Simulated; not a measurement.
# F6MgRh, r2SCAN with spin-orbit coupling: a self-consistent calculation at fixed positions

Program: an electronic-structure code (development build), plane waves with its own PAW datasets. The cell is a known structure type with other elements put in, at an estimated volume. It was generated, and needn't be a real material.

## Input

Lengths are in Å, energies in eV and positions fractional. Keys for the starting density, mixing and convergence are left out.

```yaml
crystal:
  lattice:
    - [2.458495, 4.258232, 0.0]
    - [-2.458495, 4.258232, 0.0]
    - [0.0, -2.838821, 4.436478]
  atoms:
    - { symbol: F, position: [0.244, 0.624, 0.775] }
    - { symbol: F, position: [0.907, 0.244, 0.775] }
    - { symbol: F, position: [0.624, 0.907, 0.775] }
    - { symbol: F, position: [0.756, 0.376, 0.225] }
    - { symbol: F, position: [0.093, 0.756, 0.225] }
    - { symbol: F, position: [0.376, 0.093, 0.225] }
    - { symbol: Mg, position: [0.5, 0.5, 0.5] }
    - { symbol: Rh, position: [0.0, 0.0, 0.0] }
kpoints:
  mp_grid: { grid: [5, 5, 4], shift: [0.5, 0.5, 0.0] }
magnetization:
  noncollinear: true
  spin_orbit: true
scf:
  occupations: { method: fermi_dirac }
hamiltonian:
  pseudopotentials: { kind: paw_fr }
  xc: r2scan
basis:
  ecutwfc: 500
```

## Result

- Free energy: -13194.8383 eV per cell, -1649.3548 eV per atom (its zero depends on the PAW datasets)
- Energy extrapolated to zero smearing: -13194.7362 eV per cell
- Valence electrons: 69
- k-points at the start of the run: 51
- Spin: spinor wavefunctions, with every site's spin moment under 0.01 μB

Electrons near each atom are the smooth valence density's integral over a sphere (radii in Å: F 0.96, Mg 1.40, Rh 1.40). The spheres may overlap, only waves up to 11 Å⁻¹ are summed, and the values aren't ionic charges.

| Atom | Electrons |
|---|---|
| F 1 | 6.81 |
| F 2 | 6.81 |
| F 3 | 6.81 |
| F 4 | 6.81 |
| F 5 | 6.81 |
| F 6 | 6.81 |
| Mg 7 | 9.46 |
| Rh 8 | 18.06 |

Long-wave Fourier components of the smooth valence density, as its integral over the cell times exp(-iG·r), in electrons:

| h k l | d, Å | Re | Im |
|---|---|---|---|
| 0 0 1 | 4.436 | 11.0 | 0.00 |
| 0 1 0 | 4.056 | 6.70 | 0.00 |
| 1 0 0 | 4.056 | 6.70 | 0.00 |
| 1 1 -1 | 4.056 | 6.70 | 0.00 |
| 1 1 0 | 3.587 | 22.5 | 0.00 |
| 0 1 -1 | 3.587 | 22.5 | 0.00 |
| 1 0 -1 | 3.587 | 22.5 | 0.00 |
| 0 1 1 | 2.622 | 13.6 | 0.00 |
| 1 0 1 | 2.622 | 13.6 | 0.00 |
| 1 1 -2 | 2.622 | 13.6 | 0.00 |
| 1 2 -1 | 2.458 | 1.15 | 0.00 |
| 1 -1 0 | 2.458 | 1.15 | 0.00 |
| 2 1 -1 | 2.458 | 1.15 | 0.00 |
| 0 1 -2 | 2.257 | 0.99 | 0.00 |

A later search on this cell and these settings reached a state 8.8 meV per atom lower, so the state above isn't the ground state.
